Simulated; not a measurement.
# F6VHf, PBE: a self-consistent calculation at fixed positions

Program: an electronic-structure code (development build), plane waves with its own PAW datasets. The cell is strained, with displaced atoms. It was generated, and needn't be a real material.

## Input

Lengths are in Å, energies in eV and positions fractional. Keys for the starting density, mixing and convergence are left out.

```yaml
crystal:
  lattice:
    - [-0.073788, 4.296456, 4.188808]
    - [4.112712, 0.128902, 3.986118]
    - [4.012166, 3.99322, 0.229448]
  atoms:
    - { symbol: F, position: [0.254584, 0.246712, 0.76736] }
    - { symbol: F, position: [0.716731, 0.765176, 0.286162] }
    - { symbol: F, position: [0.765184, 0.235308, 0.235498] }
    - { symbol: F, position: [0.258793, 0.732919, 0.764328] }
    - { symbol: F, position: [0.233772, 0.767965, 0.236576] }
    - { symbol: F, position: [0.781899, 0.23376, 0.75514] }
    - { symbol: V, position: [0.497045, 0.483736, 0.499217] }
    - { symbol: Hf, position: [0.980731, 0.020935, 0.014005] }
kpoints:
  mp_grid: { grid: [4, 4, 4], shift: [0.0, 0.0, 0.0] }
magnetization:
  spin_polarized: true
scf:
  occupations: { method: gaussian, width: 0.1925 }
hamiltonian:
  pseudopotentials: { kind: paw }
  xc: pbe
basis:
  ecutwfc: 420
```

## Result

- Free energy: -23492.3619 eV per cell, -2936.5452 eV per atom (its zero depends on the PAW datasets)
- Energy extrapolated to zero smearing: -23492.3619 eV per cell
- Valence electrons: 81
- k-points at the start of the run: 36
- Spin: collinear
- Total spin moment of the cell: about 3.0 μB

Electrons near each atom are the smooth valence density's integral over a sphere (radii in Å: F 0.96, V 1.40, Hf 1.40). The spheres may overlap, only waves up to 11 Å⁻¹ are summed, and the values aren't ionic charges. The spin moments are the program's own, from other spheres that don't overlap.

| Atom | Electrons | Spin moment, μB |
|---|---|---|
| F 1 | 6.80 | 0.02 |
| F 2 | 6.75 | 0.01 |
| F 3 | 6.88 | 0.00 |
| F 4 | 6.71 | 0.01 |
| F 5 | 6.77 | 0.00 |
| F 6 | 6.81 | 0.00 |
| V 7 | 12.30 | 2.06 |
| Hf 8 | 25.00 | 0.01 |

Long-wave Fourier components of the smooth valence density, as its integral over the cell times exp(-iG·r), in electrons:

| h k l | d, Å | Re | Im |
|---|---|---|---|
| 1 0 0 | 4.896 | 11.5 | 2.02 |
| 1 1 1 | 4.784 | 13.0 | -3.31 |
| 0 1 0 | 4.575 | 12.6 | -3.69 |
| 0 0 1 | 4.428 | 11.7 | -1.68 |
| 0 1 1 | 4.096 | 41.6 | -6.86 |
| 1 0 1 | 4.060 | 42.5 | -0.72 |
| 1 1 0 | 3.956 | 41.8 | -0.06 |
| 2 1 1 | 2.998 | 15.0 | 2.17 |
| 1 -1 0 | 2.948 | 14.2 | 7.34 |
| 1 2 1 | 2.860 | 13.8 | -2.08 |
| 1 0 -1 | 2.831 | 14.2 | 0.92 |
| 1 1 2 | 2.823 | 13.5 | -5.24 |
| 0 1 -1 | 2.692 | 13.6 | 0.03 |
| 2 0 1 | 2.550 | 2.03 | 2.40 |

This state isn't known to be the ground state.
